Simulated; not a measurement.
# Cl6Ru2, HSE06: a self-consistent calculation at fixed positions

Program: an electronic-structure code (development build), plane waves with its own PAW datasets. The cell is strained, with displaced atoms. It was generated, and needn't be a real material.

## Input

Lengths are in Å, energies in eV and positions fractional. Keys for the starting density, mixing and convergence are left out.

```yaml
crystal:
  lattice:
    - [6.324964, 0.010531, 0.053758]
    - [-3.153362, 5.308031, -0.050595]
    - [0.049616, -0.025274, 5.617019]
  atoms:
    - { symbol: Cl, position: [0.364122, 0.04182, 0.255097] }
    - { symbol: Cl, position: [0.285973, 0.301194, 0.748258] }
    - { symbol: Cl, position: [0.984264, 0.29787, 0.269008] }
    - { symbol: Cl, position: [0.695228, 0.992408, 0.703626] }
    - { symbol: Cl, position: [0.706674, 0.683209, 0.262502] }
    - { symbol: Cl, position: [0.980214, 0.684512, 0.718704] }
    - { symbol: Ru, position: [0.01139, 0.005766, 0.002138] }
    - { symbol: Ru, position: [0.998161, 0.979447, 0.49595] }
kpoints:
  mp_grid: { grid: [2, 2, 2], shift: [0, 0, 0] }
magnetization:
  spin_polarized: false
scf:
  occupations: { method: fermi_dirac }
hamiltonian:
  pseudopotentials: { kind: paw }
  xc: hse06
basis:
  ecutwfc: 420
```

## Result

The hybrid ran on the mesh above. Its free energy and density were then corrected to a 4×4×3 mesh, by adding the change that a PBE run showed between the two meshes.

- Free energy: -18245.4404 eV per cell, -2280.6801 eV per atom (its zero depends on the PAW datasets)
- Valence electrons: 74
- k-points at the start of the run: 8
- Spin: not polarised

Electrons near each atom are the smooth valence density's integral over a sphere (radii in Å: Cl 1.28, Ru 1.40). The spheres may overlap, only waves up to 11 Å⁻¹ are summed, and the values aren't ionic charges.

| Atom | Electrons |
|---|---|
| Cl 1 | 6.15 |
| Cl 2 | 6.32 |
| Cl 3 | 6.24 |
| Cl 4 | 6.25 |
| Cl 5 | 6.31 |
| Cl 6 | 6.35 |
| Ru 7 | 15.03 |
| Ru 8 | 15.47 |

Long-wave Fourier components of the smooth valence density, as the integral over the cell of the density times exp(-iG·r), in electrons:

| h k l | d, Å | Re | Im |
|---|---|---|---|
| 0 0 1 | 5.616 | -4.12 | -0.88 |
| 1 0 0 | 5.443 | 29.5 | 1.39 |
| 1 -1 0 | 5.426 | 29.8 | -2.20 |
| 0 1 0 | 5.313 | 29.4 | -0.37 |
| 1 -1 1 | 3.941 | -0.41 | 1.06 |
| 1 0 1 | 3.929 | 0.33 | -1.35 |
| 1 0 -1 | 3.889 | -1.96 | -3.79 |
| 0 1 -1 | 3.877 | 0.60 | -1.96 |
| 1 -1 -1 | 3.865 | 1.51 | -0.63 |
| 0 1 1 | 3.842 | -1.98 | -3.04 |
| 2 -1 0 | 3.162 | 12.2 | -1.22 |
| 1 1 0 | 3.095 | 6.68 | 0.77 |
| 1 -2 0 | 3.086 | 8.84 | -2.15 |
| 0 0 2 | 2.808 | -0.15 | -1.39 |

This state isn't known to be the ground state.
